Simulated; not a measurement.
# As6Co2, r2SCAN: a self-consistent calculation at fixed positions

Program: an electronic-structure code (development build), plane waves with its own PAW datasets. The cell is a known structure type with other elements put in, at an estimated volume. It was generated, and needn't be a real material.

## Input

Lengths are in Å, energies in eV and positions fractional. Keys for the starting density, mixing and convergence are left out.

```yaml
crystal:
  lattice:
    - [5.270204, 0.0, 0.0]
    - [0.0, 5.270204, 0.0]
    - [0.0, 0.0, 5.270204]
  atoms:
    - { symbol: As, position: [0.25, 0.0, 0.5] }
    - { symbol: As, position: [0.5, 0.75, 0.0] }
    - { symbol: As, position: [0.75, 0.0, 0.5] }
    - { symbol: As, position: [0.5, 0.25, 0.0] }
    - { symbol: As, position: [0.0, 0.5, 0.75] }
    - { symbol: As, position: [0.0, 0.5, 0.25] }
    - { symbol: Co, position: [0.0, 0.0, 0.0] }
    - { symbol: Co, position: [0.5, 0.5, 0.5] }
kpoints:
  mp_grid: { grid: [4, 4, 4], shift: [0.0, 0.0, 0.0] }
magnetization:
  spin_polarized: false
scf:
  occupations: { method: fermi_dirac, width: 0.0527 }
  lower_state_search: "off"
hamiltonian:
  pseudopotentials: { kind: paw }
  xc: r2scan
basis:
  ecutwfc: 500
```

## Result

- Free energy: -39443.8207 eV per cell, -4930.4776 eV per atom (its zero depends on the PAW datasets)
- Energy extrapolated to zero smearing: -39443.7869 eV per cell
- Valence electrons: 124
- k-points at the start of the run: 10
- Spin: not polarised

Electrons near each atom are the smooth valence density's integral over a sphere (radii in Å: As 1.40, Co 1.39). The spheres may overlap, only waves up to 11 Å⁻¹ are summed, and the values aren't ionic charges.

| Atom | Electrons |
|---|---|
| As 1 | 13.85 |
| As 2 | 13.85 |
| As 3 | 13.85 |
| As 4 | 13.85 |
| As 5 | 13.85 |
| As 6 | 13.85 |
| Co 7 | 16.09 |
| Co 8 | 16.09 |

Long-wave Fourier components of the smooth valence density, as the integral over the cell of the density times exp(-iG·r), in electrons:

| h k l | d, Å | Re | Im |
|---|---|---|---|
| 0 1 1 | 3.727 | 5.09 | 0.00 |
| 0 1 -1 | 3.727 | 5.09 | 0.00 |
| 1 0 1 | 3.727 | 5.09 | 0.00 |
| 1 0 -1 | 3.727 | 5.09 | 0.00 |
| 1 1 0 | 3.727 | 5.09 | 0.00 |
| 1 -1 0 | 3.727 | 5.09 | 0.00 |
| 0 0 2 | 2.635 | 41.6 | 0.00 |
| 0 2 0 | 2.635 | 41.6 | 0.00 |
| 2 0 0 | 2.635 | 41.6 | 0.00 |
| 0 1 2 | 2.357 | 33.3 | 0.00 |
| 0 1 -2 | 2.357 | 33.3 | 0.00 |
| 0 2 1 | 2.357 | -33.3 | 0.00 |
| 0 2 -1 | 2.357 | -33.3 | 0.00 |
| 1 0 2 | 2.357 | -33.3 | 0.00 |

This state isn't known to be the ground state. Spin polarisation was switched off, and a magnetic state may lie much lower.
